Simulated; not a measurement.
# F9Sc3, a composed functional: a self-consistent calculation at fixed positions

Program: an electronic-structure code (development build), plane waves with its own PAW datasets. The cell matches entry 7230297 of the Crystallography Open Database, at 1.039 times its volume per atom.

## Input

Lengths are in Å, energies in eV and positions fractional. Keys for the starting density, mixing and convergence are left out.

```yaml
crystal:
  lattice:
    - [7.91650642, 0.0, 0.0]
    - [-3.95825321, 6.85589396, 0.0]
    - [0.0, 0.0, 4.06288739]
  atoms:
    - { symbol: F, position: [0.21274, 0.4255, 0.0] }
    - { symbol: F, position: [0.78724, 0.21274, 0.0] }
    - { symbol: F, position: [0.5745, 0.78724, 0.0] }
    - { symbol: F, position: [0.78726, 0.5745, 0.0] }
    - { symbol: F, position: [0.21276, 0.78726, 0.0] }
    - { symbol: F, position: [0.4255, 0.21276, 0.0] }
    - { symbol: F, position: [0.5, 0.0, 0.5] }
    - { symbol: F, position: [0.5, 0.5, 0.5] }
    - { symbol: F, position: [0.0, 0.5, 0.5] }
    - { symbol: Sc, position: [0.5, 0.0, 0.0] }
    - { symbol: Sc, position: [0.5, 0.5, 0.0] }
    - { symbol: Sc, position: [0.0, 0.5, 0.0] }
kpoints:
  mp_grid: { grid: [3, 3, 5], shift: [0.0, 0.0, 0.0] }
magnetization:
  spin_polarized: false
scf:
  occupations: { method: fermi_dirac }
  lower_state_search: "off"
hamiltonian:
  pseudopotentials: { kind: paw }
  xc: { exchange: { rpbe: 0.47, slater: 0.53 }, correlation: pbesol }
basis:
  ecutwfc: 420
```

## Result

- Free energy: -13519.9628 eV per cell, -1126.6636 eV per atom (its zero depends on the PAW datasets)
- Energy extrapolated to zero smearing: -13519.9628 eV per cell
- Valence electrons: 96
- k-points at the start of the run: 9
- Spin: not polarised

Electrons near each atom are the smooth valence density's integral over a sphere (radii in Å: F 0.96, Sc 1.40). The spheres may overlap, only waves up to 11 Å⁻¹ are summed, and the values aren't ionic charges.

| Atom | Electrons |
|---|---|
| F 1 | 6.71 |
| F 2 | 6.71 |
| F 3 | 6.71 |
| F 4 | 6.71 |
| F 5 | 6.71 |
| F 6 | 6.71 |
| F 7 | 6.72 |
| F 8 | 6.72 |
| F 9 | 6.72 |
| Sc 10 | 10.00 |
| Sc 11 | 10.00 |
| Sc 12 | 10.00 |

Long-wave Fourier components of the smooth valence density, as its integral over the cell times exp(-iG·r), in electrons:

| h k l | d, Å | Re | Im |
|---|---|---|---|
| 0 1 0 | 6.856 | -21.8 | 0.00 |
| 1 0 0 | 6.856 | -21.8 | 0.00 |
| 1 -1 0 | 6.856 | -21.8 | 0.00 |
| 0 0 1 | 4.063 | 41.2 | 0.00 |
| 1 1 0 | 3.958 | -17.1 | 0.00 |
| 1 -2 0 | 3.958 | -17.1 | 0.00 |
| 2 -1 0 | 3.958 | -17.1 | 0.00 |
| 0 1 1 | 3.495 | -6.08 | 0.00 |
| 0 1 -1 | 3.495 | -6.08 | 0.00 |
| 1 0 1 | 3.495 | -6.08 | 0.00 |
| 1 0 -1 | 3.495 | -6.08 | 0.00 |
| 1 -1 1 | 3.495 | -6.08 | 0.00 |
| 1 -1 -1 | 3.495 | -6.08 | 0.00 |
| 0 2 0 | 3.428 | 24.1 | 0.00 |

This state isn't known to be the ground state.
